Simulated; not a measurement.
# In4, a composed functional: a self-consistent calculation at fixed positions

Program: an electronic-structure code (development build), plane waves with its own PAW datasets. The cell is a known structure type with other elements put in, then strained and with its atoms displaced. It was generated, and needn't be a real material.

## Input

Lengths are in Å, energies in eV and positions fractional. Keys for the starting density, mixing and convergence are left out.

```yaml
crystal:
  lattice:
    - [-2.646079, -0.018738, 4.420508]
    - [0.045501, -5.301453, 0.048989]
    - [2.240395, -0.064178, 4.18114]
  atoms:
    - { symbol: In, position: [0.187622, 0.908424, 0.149807] }
    - { symbol: In, position: [0.659425, 0.583632, 0.639036] }
    - { symbol: In, position: [0.833282, 0.030707, 0.816635] }
    - { symbol: In, position: [0.36355, 0.393747, 0.332332] }
kpoints:
  mp_grid: { grid: [4, 4, 5], shift: [0.0, 0.0, 0.0] }
magnetization:
  spin_polarized: false
scf:
  occupations: { method: fermi_dirac }
  lower_state_search: "off"
hamiltonian:
  pseudopotentials: { kind: paw }
  xc: { exchange: { rpbe: 0.53, b88: 0.47 }, correlation: lyp }
basis:
  ecutwfc: 420
```

## Result

- Free energy: -22431.0244 eV per cell, -5607.7561 eV per atom (its zero depends on the PAW datasets)
- Energy extrapolated to zero smearing: -22431.0057 eV per cell
- Valence electrons: 52
- k-points at the start of the run: 42
- Spin: not polarised

Electrons near each atom are the smooth valence density's integral over a sphere (radii in Å: In 1.40). The spheres may overlap, only waves up to 11 Å⁻¹ are summed, and the values aren't ionic charges.

| Atom | Electrons |
|---|---|
| In 1 | 11.55 |
| In 2 | 11.54 |
| In 3 | 11.54 |
| In 4 | 11.50 |

Long-wave Fourier components of the smooth valence density, as its integral over the cell times exp(-iG·r), in electrons:

| h k l | d, Å | Re | Im |
|---|---|---|---|
| 0 1 0 | 5.300 | 1.80 | 2.49 |
| 1 0 0 | 4.420 | -3.05 | 0.28 |
| 1 0 1 | 4.285 | -16.8 | -0.54 |
| 0 0 1 | 4.069 | -1.31 | 0.03 |
| 1 -1 0 | 3.406 | 16.9 | -2.58 |
| 1 1 0 | 3.383 | 13.1 | 1.55 |
| 1 1 1 | 3.366 | 9.86 | 0.40 |
| 1 -1 1 | 3.300 | -17.8 | 2.28 |
| 0 1 1 | 3.268 | 12.4 | 3.77 |
| 0 1 -1 | 3.188 | 17.1 | -0.09 |
| 0 2 0 | 2.650 | 13.9 | 4.32 |
| 2 0 1 | 2.574 | -0.55 | -0.34 |
| 1 0 -1 | 2.435 | 24.0 | -4.04 |
| 1 0 2 | 2.367 | -0.40 | -0.49 |

This state isn't known to be the ground state.
